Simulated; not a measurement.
# Tl6Hg2O2, PBE: a self-consistent calculation at fixed positions

Program: an electronic-structure code (development build), plane waves with its own PAW datasets. The cell is a known structure type with other elements put in, then strained and with its atoms displaced. It was generated, and needn't be a real material.

## Input

Lengths are in Å, energies in eV and positions fractional. Keys for the starting density, mixing and convergence are left out.

```yaml
crystal:
  lattice:
    - [3.23441, 5.757031, -0.124539]
    - [-3.359908, 5.829487, -0.049572]
    - [-0.066713, -0.089456, 6.234942]
  atoms:
    - { symbol: Tl, position: [0.149852, 0.180266, 0.247822] }
    - { symbol: Tl, position: [0.826558, 0.338704, 0.728055] }
    - { symbol: Tl, position: [0.670217, 0.184149, 0.27564] }
    - { symbol: Tl, position: [0.832557, 0.84933, 0.763392] }
    - { symbol: Tl, position: [0.155132, 0.669186, 0.257111] }
    - { symbol: Tl, position: [0.304404, 0.850858, 0.742973] }
    - { symbol: Hg, position: [0.671053, 0.664795, 0.250994] }
    - { symbol: Hg, position: [0.349222, 0.315378, 0.744173] }
    - { symbol: O, position: [0.998441, 0.981952, 0.037767] }
    - { symbol: O, position: [0.029171, 0.99931, 0.496974] }
kpoints:
  mp_grid: { grid: [3, 3, 3], shift: [0.5, 0.0, 0.5] }
magnetization:
  spin_polarized: false
scf:
  occupations: { method: fermi_dirac }
  lower_state_search: "off"
hamiltonian:
  pseudopotentials: { kind: paw }
  xc: pbe
basis:
  ecutwfc: 420
```

## Result

- Free energy: -97423.5132 eV per cell, -9742.3513 eV per atom (its zero depends on the PAW datasets)
- Energy extrapolated to zero smearing: -97423.4620 eV per cell
- Valence electrons: 130
- k-points at the start of the run: 14
- Spin: not polarised

Electrons near each atom are the smooth valence density's integral over a sphere (radii in Å: Tl 1.40, Hg 1.40, O 0.95). The spheres may overlap, only waves up to 11 Å⁻¹ are summed, and the values aren't ionic charges.

| Atom | Electrons |
|---|---|
| Tl 1 | 11.28 |
| Tl 2 | 11.25 |
| Tl 3 | 11.27 |
| Tl 4 | 11.26 |
| Tl 5 | 11.30 |
| Tl 6 | 11.34 |
| Hg 7 | 18.52 |
| Hg 8 | 18.52 |
| O 9 | 5.58 |
| O 10 | 5.63 |

Long-wave Fourier components of the smooth valence density, as its integral over the cell times exp(-iG·r), in electrons:

| h k l | d, Å | Re | Im |
|---|---|---|---|
| 0 0 1 | 6.232 | -4.06 | -1.44 |
| 1 1 0 | 5.790 | 6.30 | 0.07 |
| 0 1 0 | 5.785 | 5.80 | -2.26 |
| 1 0 0 | 5.675 | 6.36 | 0.73 |
| 1 1 -1 | 4.306 | 10.0 | 2.09 |
| 1 0 -1 | 4.269 | -11.0 | 3.80 |
| 0 1 1 | 4.250 | 12.6 | 6.58 |
| 0 1 -1 | 4.229 | -11.3 | -0.08 |
| 1 1 1 | 4.180 | -14.0 | 1.01 |
| 1 0 1 | 4.127 | 12.5 | -3.27 |
| 1 2 0 | 3.364 | 21.1 | 1.66 |
| 2 1 0 | 3.299 | 21.1 | -2.38 |
| 1 -1 0 | 3.296 | 21.0 | -6.52 |
| 0 0 2 | 3.116 | -59.5 | -1.30 |

This state isn't known to be the ground state.
